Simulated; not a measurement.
# YbV2O8Pd3, r2SCAN: a self-consistent calculation at fixed positions

Program: an electronic-structure code (development build), plane waves with its own PAW datasets. The cell is disordered. It was generated, and needn't be a real material.

## Input

Lengths are in Å, energies in eV and positions fractional. Keys for the starting density, mixing and convergence are left out.

```yaml
crystal:
  lattice:
    - [5.254866, -0.587434, -0.609887]
    - [0.623611, 6.238102, -0.301973]
    - [-1.162662, -0.471427, 5.540348]
  atoms:
    - { symbol: Yb, position: [0.255131, 0.962096, 0.140753] }
    - { symbol: V, position: [0.671168, 0.016299, 0.885064] }
    - { symbol: V, position: [0.652502, 0.691074, 0.467202] }
    - { symbol: O, position: [0.234722, 0.553957, 0.032997] }
    - { symbol: O, position: [0.376954, 0.721471, 0.797026] }
    - { symbol: Pd, position: [0.8013, 0.596963, 0.950175] }
    - { symbol: Pd, position: [0.1321, 0.595874, 0.408686] }
    - { symbol: Pd, position: [0.484403, 0.311591, 0.575382] }
    - { symbol: O, position: [0.891747, 0.31758, 0.15291] }
    - { symbol: O, position: [0.924986, 0.910715, 0.358998] }
    - { symbol: O, position: [0.800343, 0.088431, 0.551992] }
    - { symbol: O, position: [0.611971, 0.259609, 0.234133] }
    - { symbol: O, position: [0.060301, 0.870173, 0.670072] }
    - { symbol: O, position: [0.371477, 0.323163, 0.922657] }
kpoints:
  mp_grid: { grid: [4, 3, 4], shift: [0.0, 0.0, 0.0] }
magnetization:
  spin_polarized: false
scf:
  occupations: { method: gaussian, width: 0.0847 }
  lower_state_search: standard
hamiltonian:
  pseudopotentials: { kind: paw }
  xc: r2scan
basis:
  ecutwfc: 500
```

## Result

- Free energy: -45121.0795 eV per cell, -3222.9342 eV per atom (its zero depends on the PAW datasets)
- Energy extrapolated to zero smearing: -45121.0500 eV per cell
- Valence electrons: 152
- k-points at the start of the run: 26
- Spin: not polarised

Electrons near each atom are the smooth valence density's integral over a sphere (radii in Å: Yb 1.40, V 1.40, O 0.95, Pd 1.40). The spheres may overlap, only waves up to 11 Å⁻¹ are summed, and the values aren't ionic charges.

| Atom | Electrons |
|---|---|
| Yb 1 | 21.99 |
| V 2 | 11.76 |
| V 3 | 11.77 |
| O 4 | 5.43 |
| O 5 | 5.48 |
| Pd 6 | 17.24 |
| Pd 7 | 17.35 |
| Pd 8 | 17.29 |
| O 9 | 5.47 |
| O 10 | 5.50 |
| O 11 | 5.44 |
| O 12 | 5.43 |
| O 13 | 5.47 |
| O 14 | 5.39 |

Long-wave Fourier components of the smooth valence density, as its integral over the cell times exp(-iG·r), in electrons:

| h k l | d, Å | Re | Im |
|---|---|---|---|
| 0 1 0 | 6.196 | -2.59 | 13.7 |
| 0 0 1 | 5.342 | 2.79 | -8.36 |
| 1 0 0 | 5.062 | -7.40 | -1.10 |
| 1 0 -1 | 4.419 | 18.9 | 12.6 |
| 0 1 -1 | 4.408 | 7.29 | 5.52 |
| 1 -1 0 | 4.030 | -6.09 | -25.0 |
| 1 1 0 | 3.819 | 4.84 | 15.8 |
| 0 1 1 | 3.761 | 11.2 | -3.79 |
| 1 1 -1 | 3.749 | 3.04 | -25.1 |
| 1 -1 -1 | 3.463 | -1.52 | -21.4 |
| 1 0 1 | 3.212 | -12.7 | -16.4 |
| 0 2 0 | 3.098 | 9.33 | -6.22 |
| 1 -1 1 | 3.017 | -18.8 | 4.03 |
| 0 2 -1 | 2.887 | 20.6 | 11.1 |

This state isn't known to be the ground state.
